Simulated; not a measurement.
# NLa, a composed functional: a self-consistent calculation at fixed positions

Program: an electronic-structure code (development build), plane waves with its own PAW datasets. The cell is a known structure type with other elements put in, at an estimated volume. It was generated, and needn't be a real material.

## Input

Lengths are in Å, energies in eV and positions fractional. Keys for the starting density, mixing and convergence are left out.

```yaml
crystal:
  lattice:
    - [0.0, 2.600093, 2.600093]
    - [2.600093, 0.0, 2.600093]
    - [2.600093, 2.600093, 0.0]
  atoms:
    - { symbol: "N", position: [0.0, 0.0, 0.0] }
    - { symbol: La, position: [0.5, 0.5, 0.5] }
kpoints:
  mp_grid: { grid: [4, 4, 4], shift: [0, 0, 0] }
magnetization:
  spin_polarized: false
scf:
  occupations: { method: fermi_dirac, width: 0.0749 }
hamiltonian:
  pseudopotentials: { kind: paw }
  xc: { exchange: pbe, correlation: pbe, exx: { coeff: 0.17 } }
basis:
  ecutwfc: 420
```

## Result

The hybrid ran on the mesh above. Its free energy and density were then corrected to a 6×6×6 mesh, by adding the change that a PBE run showed between the two meshes.

- Free energy: -6638.8426 eV per cell, -3319.4213 eV per atom (its zero depends on the PAW datasets)
- Valence electrons: 16
- k-points at the start of the run: 8
- Spin: not polarised

Electrons near each atom are the smooth valence density's integral over a sphere (radii in Å: N 1.02, La 1.40). The spheres may overlap, only waves up to 11 Å⁻¹ are summed, and the values aren't ionic charges.

| Atom | Electrons |
|---|---|
| N 1 | 4.81 |
| La 2 | 8.28 |

Long-wave Fourier components of the smooth valence density, as its integral over the cell times exp(-iG·r), in electrons:

| h k l | d, Å | Re | Im |
|---|---|---|---|
| 0 0 1 | 3.002 | -0.48 | 0.00 |
| 0 1 0 | 3.002 | -0.48 | 0.00 |
| 1 0 0 | 3.002 | -0.48 | 0.00 |
| 1 1 1 | 3.002 | -0.48 | 0.00 |
| 0 1 1 | 2.600 | 6.21 | 0.00 |
| 1 0 1 | 2.600 | 6.21 | 0.00 |
| 1 1 0 | 2.600 | 6.21 | 0.00 |
| 1 2 1 | 1.839 | 2.62 | 0.00 |
| 2 1 1 | 1.839 | 2.62 | 0.00 |
| 0 1 -1 | 1.839 | 2.62 | 0.00 |
| 1 0 -1 | 1.839 | 2.62 | 0.00 |
| 1 1 2 | 1.839 | 2.62 | 0.00 |
| 1 -1 0 | 1.839 | 2.62 | 0.00 |
| 0 1 2 | 1.568 | 0.80 | 0.00 |

This state isn't known to be the ground state.
